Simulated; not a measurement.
# WC, r2SCAN: a self-consistent calculation at fixed positions

Program: an electronic-structure code (development build), plane waves with its own PAW datasets. The cell matches entry 2100636 of the Crystallography Open Database, at 1.031 times its volume per atom.

## Input

Lengths are in Å, energies in eV and positions fractional. Keys for the starting density, mixing and convergence are left out.

```yaml
crystal:
  lattice:
    - [2.93343551, 0.0, 0.0]
    - [-1.46671776, 2.54043154, 0.0]
    - [0.0, 0.0, 2.86907654]
  atoms:
    - { symbol: W, position: [0.0, 0.0, 0.0] }
    - { symbol: C, position: [0.6667, 0.3333, 0.5] }
kpoints:
  mp_grid: { grid: [7, 7, 6], shift: [0.0, 0.0, 0.5] }
magnetization:
  spin_polarized: false
scf:
  occupations: { method: gaussian, width: 0.2753 }
  lower_state_search: "off"
hamiltonian:
  pseudopotentials: { kind: paw }
  xc: r2scan
basis:
  ecutwfc: 500
```

## Result

- Free energy: -10649.3127 eV per cell, -5324.6563 eV per atom (its zero depends on the PAW datasets)
- Energy extrapolated to zero smearing: -10649.3078 eV per cell
- Valence electrons: 18
- k-points at the start of the run: 48
- Spin: not polarised

Electrons near each atom are the smooth valence density's integral over a sphere (radii in Å: W 1.40, C 1.06). The spheres may overlap, only waves up to 11 Å⁻¹ are summed, and the values aren't ionic charges.

| Atom | Electrons |
|---|---|
| W 1 | 12.86 |
| C 2 | 4.05 |

Long-wave Fourier components of the smooth valence density, as its integral over the cell times exp(-iG·r), in electrons:

| h k l | d, Å | Re | Im |
|---|---|---|---|
| 0 0 1 | 2.869 | 4.68 | 0.00 |
| 0 1 0 | 2.540 | 4.91 | -1.64 |
| 1 0 0 | 2.540 | 4.91 | 1.64 |
| 1 -1 0 | 2.540 | 4.91 | -1.64 |
| 0 1 1 | 1.902 | 4.01 | 0.94 |
| 0 1 -1 | 1.902 | 4.01 | 0.94 |
| 1 0 1 | 1.902 | 4.01 | -0.94 |
| 1 0 -1 | 1.902 | 4.01 | -0.94 |
| 1 -1 1 | 1.902 | 4.01 | 0.94 |
| 1 -1 -1 | 1.902 | 4.01 | 0.94 |
| 1 1 0 | 1.467 | 2.12 | 0.00 |
| 1 -2 0 | 1.467 | 2.12 | 0.00 |
| 2 -1 0 | 1.467 | 2.12 | 0.00 |
| 0 0 2 | 1.435 | 1.94 | 0.00 |

This state isn't known to be the ground state.
